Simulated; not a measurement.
# Mo6H2, PBE0: a self-consistent calculation at fixed positions

Program: an electronic-structure code (development build), plane waves with its own PAW datasets. The cell is a known structure type with other elements put in, at an estimated volume. It was generated, and needn't be a real material.

## Input

Lengths are in Å, energies in eV and positions fractional. Keys for the starting density, mixing and convergence are left out.

```yaml
crystal:
  lattice:
    - [4.81697, 0.0, 0.0]
    - [0.0, 4.81697, 0.0]
    - [0.0, 0.0, 4.81697]
  atoms:
    - { symbol: Mo, position: [0.25, 0.0, 0.5] }
    - { symbol: Mo, position: [0.5, 0.75, 0.0] }
    - { symbol: Mo, position: [0.75, 0.0, 0.5] }
    - { symbol: Mo, position: [0.5, 0.25, 0.0] }
    - { symbol: Mo, position: [0.0, 0.5, 0.75] }
    - { symbol: Mo, position: [0.0, 0.5, 0.25] }
    - { symbol: H, position: [0.0, 0.0, 0.0] }
    - { symbol: H, position: [0.5, 0.5, 0.5] }
kpoints:
  mp_grid: { grid: [2, 2, 2], shift: [0, 0, 0] }
magnetization:
  spin_polarized: false
scf:
  occupations: { method: fermi_dirac, width: 0.0382 }
hamiltonian:
  pseudopotentials: { kind: paw }
  xc: pbe0
basis:
  ecutwfc: 420
```

## Result

The hybrid ran on the mesh above. Its free energy and density were then corrected to a 4×4×4 mesh, by adding the change that a PBE run showed between the two meshes.

- Free energy: -29769.7045 eV per cell, -3721.2131 eV per atom (its zero depends on the PAW datasets)
- Valence electrons: 86
- k-points at the start of the run: 4
- Spin: not polarised

Electrons near each atom are the smooth valence density's integral over a sphere (radii in Å: Mo 1.40, H 0.66). The spheres may overlap, only waves up to 11 Å⁻¹ are summed, and the values aren't ionic charges.

| Atom | Electrons |
|---|---|
| Mo 1 | 12.87 |
| Mo 2 | 12.87 |
| Mo 3 | 12.87 |
| Mo 4 | 12.87 |
| Mo 5 | 12.87 |
| Mo 6 | 12.87 |
| H 7 | 0.45 |
| H 8 | 0.45 |

Long-wave Fourier components of the smooth valence density, as its integral over the cell times exp(-iG·r), in electrons:

| h k l | d, Å | Re | Im |
|---|---|---|---|
| 0 1 1 | 3.406 | -16.0 | 0.00 |
| 0 1 -1 | 3.406 | -16.0 | 0.00 |
| 1 0 1 | 3.406 | -16.0 | 0.00 |
| 1 0 -1 | 3.406 | -16.0 | 0.00 |
| 1 1 0 | 3.406 | -16.0 | 0.00 |
| 1 -1 0 | 3.406 | -16.0 | 0.00 |
| 0 0 2 | 2.409 | 12.8 | 0.00 |
| 0 2 0 | 2.409 | 12.8 | 0.00 |
| 2 0 0 | 2.409 | 12.8 | 0.00 |
| 0 1 2 | 2.154 | 19.5 | 0.00 |
| 0 1 -2 | 2.154 | 19.5 | 0.00 |
| 0 2 1 | 2.154 | -19.5 | 0.00 |
| 0 2 -1 | 2.154 | -19.5 | 0.00 |
| 1 0 2 | 2.154 | -19.5 | 0.00 |

This state isn't known to be the ground state.
